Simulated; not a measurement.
# Pt4Sb4Se4, a composed functional: a self-consistent calculation at fixed positions

Program: an electronic-structure code (development build), plane waves with its own PAW datasets. The cell is a known structure type with other elements put in, at an estimated volume, with no exact symmetry. It was generated, and needn't be a real material.

## Input

Lengths are in Å, energies in eV and positions fractional. Keys for the starting density, mixing and convergence are left out.

```yaml
crystal:
  lattice:
    - [6.25330404, 8.677e-05, 0.0514294]
    - [8.677e-05, 6.37270757, 0.00408208]
    - [0.0514294, 0.00408208, 6.43802681]
  atoms:
    - { symbol: Pt, position: [0.266839, 0.746019, 0.233699] }
    - { symbol: Pt, position: [0.245848, 0.239183, 0.726441] }
    - { symbol: Pt, position: [0.731462, 0.737002, 0.754852] }
    - { symbol: Pt, position: [0.730758, 0.245963, 0.244476] }
    - { symbol: Sb, position: [0.132314, 0.112785, 0.151011] }
    - { symbol: Sb, position: [0.365813, 0.856997, 0.622007] }
    - { symbol: Sb, position: [0.628885, 0.383039, 0.870013] }
    - { symbol: Sb, position: [0.874238, 0.615182, 0.364309] }
    - { symbol: Se, position: [0.644686, 0.868704, 0.124976] }
    - { symbol: Se, position: [0.882337, 0.12032, 0.607276] }
    - { symbol: Se, position: [0.102769, 0.627664, 0.84796] }
    - { symbol: Se, position: [0.341293, 0.379145, 0.380296] }
kpoints:
  mp_grid: { grid: [3, 3, 3], shift: [0.5, 0.5, 0.5] }
magnetization:
  spin_polarized: false
scf:
  occupations: { method: gaussian, width: 0.0442 }
  lower_state_search: "off"
hamiltonian:
  pseudopotentials: { kind: paw }
  xc: { exchange: { rpbe: 0.18, pbe: 0.82 }, correlation: pbe }
basis:
  ecutwfc: 420
```

## Result

- Free energy: -97930.5626 eV per cell, -8160.8802 eV per atom (its zero depends on the PAW datasets)
- Energy extrapolated to zero smearing: -97930.5571 eV per cell
- Valence electrons: 196
- k-points at the start of the run: 14
- Spin: not polarised

Electrons near each atom are the smooth valence density's integral over a sphere (radii in Å: Pt 1.40, Sb 1.40, Se 1.40). The spheres may overlap, only waves up to 11 Å⁻¹ are summed, and the values aren't ionic charges.

| Atom | Electrons |
|---|---|
| Pt 1 | 17.11 |
| Pt 2 | 17.07 |
| Pt 3 | 17.21 |
| Pt 4 | 17.07 |
| Sb 5 | 13.12 |
| Sb 6 | 13.19 |
| Sb 7 | 13.16 |
| Sb 8 | 13.10 |
| Se 9 | 15.11 |
| Se 10 | 15.01 |
| Se 11 | 15.07 |
| Se 12 | 15.15 |

Long-wave Fourier components of the smooth valence density, as its integral over the cell times exp(-iG·r), in electrons:

| h k l | d, Å | Re | Im |
|---|---|---|---|
| 0 0 1 | 6.437 | -4.41 | -1.21 |
| 0 1 0 | 6.373 | -1.83 | 2.70 |
| 1 0 0 | 6.253 | 0.75 | -0.49 |
| 0 1 1 | 4.532 | -2.50 | 5.10 |
| 0 1 -1 | 4.526 | 2.68 | 11.8 |
| 1 0 1 | 4.522 | -3.21 | 10.8 |
| 1 1 0 | 4.463 | -1.55 | -0.62 |
| 1 -1 0 | 4.463 | 2.62 | 3.94 |
| 1 0 -1 | 4.449 | -2.91 | 3.15 |
| 1 1 1 | 3.689 | 0.99 | -17.4 |
| 1 -1 1 | 3.686 | -0.98 | 11.9 |
| 1 -1 -1 | 3.650 | -7.51 | -22.4 |
| 1 1 -1 | 3.647 | -3.82 | 18.0 |
| 0 0 2 | 3.219 | -50.4 | -5.82 |

This state isn't known to be the ground state.
